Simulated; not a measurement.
# Ti2Cd, PBE: a self-consistent calculation at fixed positions

Program: an electronic-structure code (development build), plane waves with its own PAW datasets. The cell is strained, with displaced atoms. It was generated, and needn't be a real material.

## Input

Lengths are in Å, energies in eV and positions fractional. Keys for the starting density, mixing and convergence are left out.

```yaml
crystal:
  lattice:
    - [-0.001749, 2.79305, -0.000856]
    - [2.769254, -0.001749, -0.020646]
    - [1.432107, 1.397655, -6.519123]
  atoms:
    - { symbol: Ti, position: [0.280423, 0.281134, 0.363321] }
    - { symbol: Ti, position: [0.629174, 0.658136, 0.630827] }
    - { symbol: Cd, position: [0.014475, 0.091976, 0.995899] }
kpoints:
  mp_grid: { grid: [7, 7, 3], shift: [0.0, 0.5, 0.5] }
magnetization:
  spin_polarized: false
scf:
  occupations: { method: fermi_dirac, width: 0.1255 }
  lower_state_search: "off"
hamiltonian:
  pseudopotentials: { kind: paw }
  xc: pbe
basis:
  ecutwfc: 420
```

## Result

- Free energy: -13253.5580 eV per cell, -4417.8527 eV per atom (its zero depends on the PAW datasets)
- Energy extrapolated to zero smearing: -13253.5177 eV per cell
- Valence electrons: 44
- k-points at the start of the run: 74
- Spin: not polarised

Electrons near each atom are the smooth valence density's integral over a sphere (radii in Å: Ti 1.40, Cd 1.40). The spheres may overlap, only waves up to 11 Å⁻¹ are summed, and the values aren't ionic charges.

| Atom | Electrons |
|---|---|
| Ti 1 | 11.18 |
| Ti 2 | 11.18 |
| Cd 3 | 18.99 |

Long-wave Fourier components of the smooth valence density, as its integral over the cell times exp(-iG·r), in electrons:

| h k l | d, Å | Re | Im |
|---|---|---|---|
| 0 0 1 | 6.508 | 3.94 | 0.21 |
| 0 0 2 | 3.254 | 12.6 | 0.67 |
| 1 0 1 | 2.731 | 7.98 | -2.25 |
| 1 0 0 | 2.731 | 6.63 | -2.86 |
| 0 1 1 | 2.717 | 4.94 | -7.79 |
| 0 1 0 | 2.700 | 5.53 | -7.76 |
| 0 1 2 | 2.350 | 20.3 | -3.00 |
| 1 0 2 | 2.349 | 21.2 | 2.97 |
| 1 0 -1 | 2.348 | 21.7 | 1.66 |
| 0 1 -1 | 2.318 | 19.5 | -4.31 |
| 0 0 3 | 2.169 | 18.6 | 1.25 |
| 1 -1 0 | 1.968 | 17.4 | 5.09 |
| 1 1 1 | 1.965 | 15.5 | -0.91 |
| 0 1 3 | 1.911 | 0.15 | -6.01 |

This state isn't known to be the ground state.
